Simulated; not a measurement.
# S4Bi4Cl4, a composed functional: a self-consistent calculation at fixed positions

Program: an electronic-structure code (development build), plane waves with its own PAW datasets. The cell matches entry 8103601 of the Crystallography Open Database, at 1.015 times its volume per atom.

## Input

Lengths are in Å, energies in eV and positions fractional. Keys for the starting density, mixing and convergence are left out.

```yaml
crystal:
  lattice:
    - [7.789393, 0.0, 0.0]
    - [0.0, 4.015394, 0.0]
    - [0.0, 0.0, 10.041752]
  atoms:
    - { symbol: S, position: [0.8214, 0.25, 0.9514] }
    - { symbol: S, position: [0.6786, 0.75, 0.4514] }
    - { symbol: S, position: [0.3214, 0.25, 0.5486] }
    - { symbol: S, position: [0.1786, 0.75, 0.0486] }
    - { symbol: Bi, position: [0.13966, 0.25, 0.8677] }
    - { symbol: Bi, position: [0.36034, 0.75, 0.3677] }
    - { symbol: Bi, position: [0.63966, 0.25, 0.6323] }
    - { symbol: Bi, position: [0.86034, 0.75, 0.1323] }
    - { symbol: Cl, position: [0.5194, 0.25, 0.1927] }
    - { symbol: Cl, position: [0.9806, 0.75, 0.6927] }
    - { symbol: Cl, position: [0.0194, 0.25, 0.3073] }
    - { symbol: Cl, position: [0.4806, 0.75, 0.8073] }
kpoints:
  mp_grid: { grid: [3, 5, 2], shift: [0.5, 0.0, 0.5] }
magnetization:
  spin_polarized: false
scf:
  occupations: { method: fermi_dirac }
  lower_state_search: "off"
hamiltonian:
  pseudopotentials: { kind: paw }
  xc: { exchange: r2scan, correlation: pbe }
basis:
  ecutwfc: 500
```

## Result

- Free energy: -57604.7353 eV per cell, -4800.3946 eV per atom (its zero depends on the PAW datasets)
- Energy extrapolated to zero smearing: -57604.7353 eV per cell
- Valence electrons: 112
- k-points at the start of the run: 6
- Spin: not polarised

Electrons near each atom are the smooth valence density's integral over a sphere (radii in Å: S 1.32, Bi 1.40, Cl 1.28). The spheres may overlap, only waves up to 11 Å⁻¹ are summed, and the values aren't ionic charges.

| Atom | Electrons |
|---|---|
| S 1 | 5.32 |
| S 2 | 5.32 |
| S 3 | 5.32 |
| S 4 | 5.32 |
| Bi 5 | 12.55 |
| Bi 6 | 12.55 |
| Bi 7 | 12.55 |
| Bi 8 | 12.55 |
| Cl 9 | 6.21 |
| Cl 10 | 6.21 |
| Cl 11 | 6.21 |
| Cl 12 | 6.21 |

Long-wave Fourier components of the smooth valence density, as its integral over the cell times exp(-iG·r), in electrons:

| h k l | d, Å | Re | Im |
|---|---|---|---|
| 1 0 1 | 6.155 | 21.1 | 0.00 |
| 1 0 -1 | 6.155 | 21.1 | 0.00 |
| 0 0 2 | 5.021 | -5.98 | 0.00 |
| 1 0 2 | 4.220 | 24.7 | 0.00 |
| 1 0 -2 | 4.220 | -24.7 | 0.00 |
| 2 0 0 | 3.895 | 1.93 | 0.00 |
| 0 1 1 | 3.728 | 15.2 | 0.00 |
| 0 1 -1 | 3.728 | -15.2 | 0.00 |
| 2 0 1 | 3.631 | 19.7 | 0.00 |
| 2 0 -1 | 3.631 | -19.7 | 0.00 |
| 1 1 1 | 3.363 | -6.55 | 0.00 |
| 1 1 -1 | 3.363 | -6.55 | 0.00 |
| 1 -1 1 | 3.363 | 6.55 | 0.00 |
| 1 -1 -1 | 3.363 | 6.55 | 0.00 |

This state isn't known to be the ground state.
